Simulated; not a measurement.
# EuCo2Al8, PBE: a self-consistent calculation at fixed positions

Program: an electronic-structure code (development build), plane waves with its own PAW datasets. The cell is a crystal's, with a point defect. It was generated, and needn't be a real material.

## Input

Lengths are in Å, energies in eV and positions fractional. Keys for the starting density, mixing and convergence are left out.

```yaml
crystal:
  lattice:
    - [7.742495, 0.012094, -0.043072]
    - [-3.860774, 6.657897, 0.004092]
    - [-0.021347, -0.009983, 3.820032]
  atoms:
    - { symbol: Eu, position: [0.998354, 0.00668, 0.991324] }
    - { symbol: Co, position: [0.339133, 0.696287, 0.986434] }
    - { symbol: Co, position: [0.687384, 0.351216, 0.969545] }
    - { symbol: Al, position: [0.514711, 0.998093, 0.008807] }
    - { symbol: Al, position: [0.496917, 0.491607, 0.018051] }
    - { symbol: Al, position: [0.976962, 0.47821, 0.026754] }
    - { symbol: Al, position: [0.219768, 0.418662, 0.498179] }
    - { symbol: Al, position: [0.779679, 0.216594, 0.508981] }
    - { symbol: Al, position: [0.561059, 0.78462, 0.493024] }
    - { symbol: Al, position: [0.780381, 0.567535, 0.508623] }
    - { symbol: Al, position: [0.394187, 0.191819, 0.451275] }
kpoints:
  mp_grid: { grid: [3, 3, 5], shift: [0.5, 0.0, 0.0] }
magnetization:
  spin_polarized: false
scf:
  occupations: { method: fermi_dirac }
  lower_state_search: "off"
hamiltonian:
  pseudopotentials: { kind: paw }
  xc: pbe
basis:
  ecutwfc: 420
```

## Result

- Free energy: -23312.8953 eV per cell, -2119.3541 eV per atom (its zero depends on the PAW datasets)
- Energy extrapolated to zero smearing: -23312.4161 eV per cell
- Valence electrons: 75
- k-points at the start of the run: 23
- Spin: not polarised

Electrons near each atom are the smooth valence density's integral over a sphere (radii in Å: Eu 1.40, Co 1.39, Al 1.40). The spheres may overlap, only waves up to 11 Å⁻¹ are summed, and the values aren't ionic charges.

| Atom | Electrons |
|---|---|
| Eu 1 | 14.70 |
| Co 2 | 17.06 |
| Co 3 | 17.58 |
| Al 4 | 2.73 |
| Al 5 | 2.48 |
| Al 6 | 2.82 |
| Al 7 | 2.18 |
| Al 8 | 2.40 |
| Al 9 | 2.30 |
| Al 10 | 2.32 |
| Al 11 | 2.10 |

Long-wave Fourier components of the smooth valence density, as its integral over the cell times exp(-iG·r), in electrons:

| h k l | d, Å | Re | Im |
|---|---|---|---|
| 1 0 0 | 6.704 | -4.60 | 3.45 |
| 1 -1 0 | 6.686 | -5.50 | 0.56 |
| 0 1 0 | 6.664 | -4.39 | -0.97 |
| 2 -1 0 | 3.871 | 38.7 | -1.54 |
| 1 1 0 | 3.858 | 36.4 | -7.58 |
| 1 -2 0 | 3.848 | 37.9 | 6.50 |
| 0 0 1 | 3.820 | 37.1 | 3.84 |
| 2 0 0 | 3.352 | -3.98 | 3.39 |
| 2 -2 0 | 3.343 | 1.50 | -0.86 |
| 1 0 -1 | 3.337 | -0.01 | 1.37 |
| 0 2 0 | 3.332 | -2.74 | 3.62 |
| 1 -1 -1 | 3.327 | -6.59 | 0.88 |
| 0 1 -1 | 3.321 | -2.62 | 3.38 |
| 1 -1 1 | 3.307 | -4.35 | -2.11 |

This state isn't known to be the ground state.
